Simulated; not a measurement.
# Ca2Ti2N4, a composed functional: a self-consistent calculation at fixed positions

Program: an electronic-structure code (development build), plane waves with its own PAW datasets. The cell is strained, with displaced atoms. It was generated, and needn't be a real material.

## Input

Lengths are in Å, energies in eV and positions fractional. Keys for the starting density, mixing and convergence are left out.

```yaml
crystal:
  lattice:
    - [3.973005, -0.032989, -0.097491]
    - [-0.030279, 3.636288, -0.100207]
    - [-0.186787, -0.209176, 7.921092]
  atoms:
    - { symbol: Ca, position: [0.248515, 0.756332, 0.864845] }
    - { symbol: Ca, position: [0.764427, 0.254755, 0.151461] }
    - { symbol: Ti, position: [0.240266, 0.738387, 0.410899] }
    - { symbol: Ti, position: [0.730204, 0.245806, 0.590132] }
    - { symbol: "N", position: [0.242005, 0.261434, 0.517518] }
    - { symbol: "N", position: [0.754513, 0.756188, 0.481337] }
    - { symbol: "N", position: [0.251926, 0.760801, 0.161435] }
    - { symbol: "N", position: [0.757338, 0.238921, 0.820609] }
kpoints:
  mp_grid: { grid: [3, 3, 2], shift: [0, 0, 0] }
magnetization:
  spin_polarized: false
scf:
  occupations: { method: methfessel_paxton, width: 0.0103 }
hamiltonian:
  pseudopotentials: { kind: paw }
  xc:
    exchange: hjs_pbesol
    correlation: pbesol
    exx: { coeff: 0.167, omega: 0.251 }
basis:
  ecutwfc: 420
```

## Result

The hybrid ran on the mesh above. Its free energy and density were then corrected to a 5×5×3 mesh, by adding the change that a PBEsol run showed between the two meshes.

- Free energy: -10084.1059 eV per cell, -1260.5132 eV per atom (its zero depends on the PAW datasets)
- Valence electrons: 64
- k-points at the start of the run: 10
- Spin: not polarised

Electrons near each atom are the smooth valence density's integral over a sphere (radii in Å: Ca 1.40, Ti 1.40, N 1.02). The spheres may overlap, only waves up to 11 Å⁻¹ are summed, and the values aren't ionic charges.

| Atom | Electrons |
|---|---|
| Ca 1 | 8.45 |
| Ca 2 | 8.41 |
| Ti 3 | 11.66 |
| Ti 4 | 11.94 |
| N 5 | 5.00 |
| N 6 | 5.00 |
| N 7 | 4.75 |
| N 8 | 4.82 |

Long-wave Fourier components of the smooth valence density, as its integral over the cell times exp(-iG·r), in electrons:

| h k l | d, Å | Re | Im |
|---|---|---|---|
| 0 0 1 | 7.905 | -12.3 | -0.27 |
| 1 0 0 | 3.969 | 0.61 | -0.07 |
| 0 0 2 | 3.953 | 7.87 | -0.21 |
| 0 1 0 | 3.632 | 0.12 | -0.02 |
| 1 0 -1 | 3.619 | 5.47 | 0.12 |
| 1 0 1 | 3.480 | -4.21 | -1.87 |
| 0 1 -1 | 3.371 | -5.69 | 0.18 |
| 0 1 1 | 3.234 | 6.94 | 1.56 |
| 1 0 -2 | 2.872 | -16.0 | -2.70 |
| 0 1 -2 | 2.750 | 17.8 | 1.89 |
| 1 0 2 | 2.735 | 15.0 | -0.89 |
| 1 -1 0 | 2.705 | -23.4 | 0.10 |
| 1 1 0 | 2.655 | 22.8 | 1.23 |
| 0 0 3 | 2.635 | -19.5 | 0.22 |

This state isn't known to be the ground state.
